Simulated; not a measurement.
# Ti2F6, r2SCAN: a self-consistent calculation at fixed positions

Program: an electronic-structure code (development build), plane waves with its own PAW datasets. The cell is a known structure type with other elements put in, at an estimated volume. It was generated, and needn't be a real material.

## Input

Lengths are in Å, energies in eV and positions fractional. Keys for the starting density, mixing and convergence are left out.

```yaml
crystal:
  lattice:
    - [0.0, 3.92533022, 3.92533022]
    - [3.92533022, 0.0, 3.92533022]
    - [3.92533022, 3.92533022, 0.0]
  atoms:
    - { symbol: Ti, position: [0.0, 0.0, 0.0], spin: 1.0 }
    - { symbol: Ti, position: [0.5, 0.5, 0.5], spin: 1.0 }
    - { symbol: F, position: [0.75, 0.25, 0.25] }
    - { symbol: F, position: [0.25, 0.75, 0.75] }
    - { symbol: F, position: [0.25, 0.75, 0.25] }
    - { symbol: F, position: [0.75, 0.25, 0.75] }
    - { symbol: F, position: [0.25, 0.25, 0.75] }
    - { symbol: F, position: [0.75, 0.75, 0.25] }
kpoints:
  mp_grid: { grid: [4, 4, 4], shift: [0.0, 0.0, 0.0] }
magnetization:
  spin_polarized: true
scf:
  occupations: { method: fermi_dirac }
hamiltonian:
  pseudopotentials: { kind: paw }
  xc: r2scan
basis:
  ecutwfc: 500
```

## Result

- Free energy: -9879.0843 eV per cell, -1234.8855 eV per atom (its zero depends on the PAW datasets)
- Energy extrapolated to zero smearing: -9879.0400 eV per cell
- Valence electrons: 66
- k-points at the start of the run: 36 (the crystal's symmetry wasn't imposed)
- Spin: collinear
- Total spin moment of the cell: about 2.0 μB

Electrons near each atom are the smooth valence density's integral over a sphere (radii in Å: Ti 1.40, F 0.96). The spheres may overlap, only waves up to 11 Å⁻¹ are summed, and the values aren't ionic charges. The spin moments are the program's own, from other spheres that don't overlap.

| Atom | Electrons | Spin moment, μB |
|---|---|---|
| Ti 1 | 11.54 | 0.73 |
| Ti 2 | 11.54 | 0.73 |
| F 3 | 6.78 | 0.00 |
| F 4 | 6.78 | 0.00 |
| F 5 | 6.78 | 0.00 |
| F 6 | 6.78 | 0.00 |
| F 7 | 6.78 | -0.01 |
| F 8 | 6.78 | -0.01 |

Long-wave Fourier components of the smooth valence density, as its integral over the cell times exp(-iG·r), in electrons:

| h k l | d, Å | Re | Im |
|---|---|---|---|
| 0 1 1 | 3.925 | 29.1 | 0.00 |
| 1 0 1 | 3.925 | 29.1 | 0.00 |
| 1 1 0 | 3.925 | 29.1 | 0.00 |
| 0 1 -1 | 2.776 | 2.95 | 0.00 |
| 1 0 -1 | 2.776 | 2.95 | 0.00 |
| 1 1 2 | 2.776 | 2.99 | 0.00 |
| 1 2 1 | 2.776 | 2.95 | 0.00 |
| 1 -1 0 | 2.776 | 2.85 | 0.00 |
| 2 1 1 | 2.776 | 2.95 | 0.00 |
| 1 1 -1 | 2.367 | 0.09 | 0.00 |
| 1 2 0 | 2.367 | 0.09 | 0.00 |
| 2 1 0 | 2.367 | 0.09 | 0.00 |
| 2 2 1 | 2.367 | 0.09 | 0.00 |
| 0 1 2 | 2.367 | -0.09 | 0.00 |

This state isn't known to be the ground state.
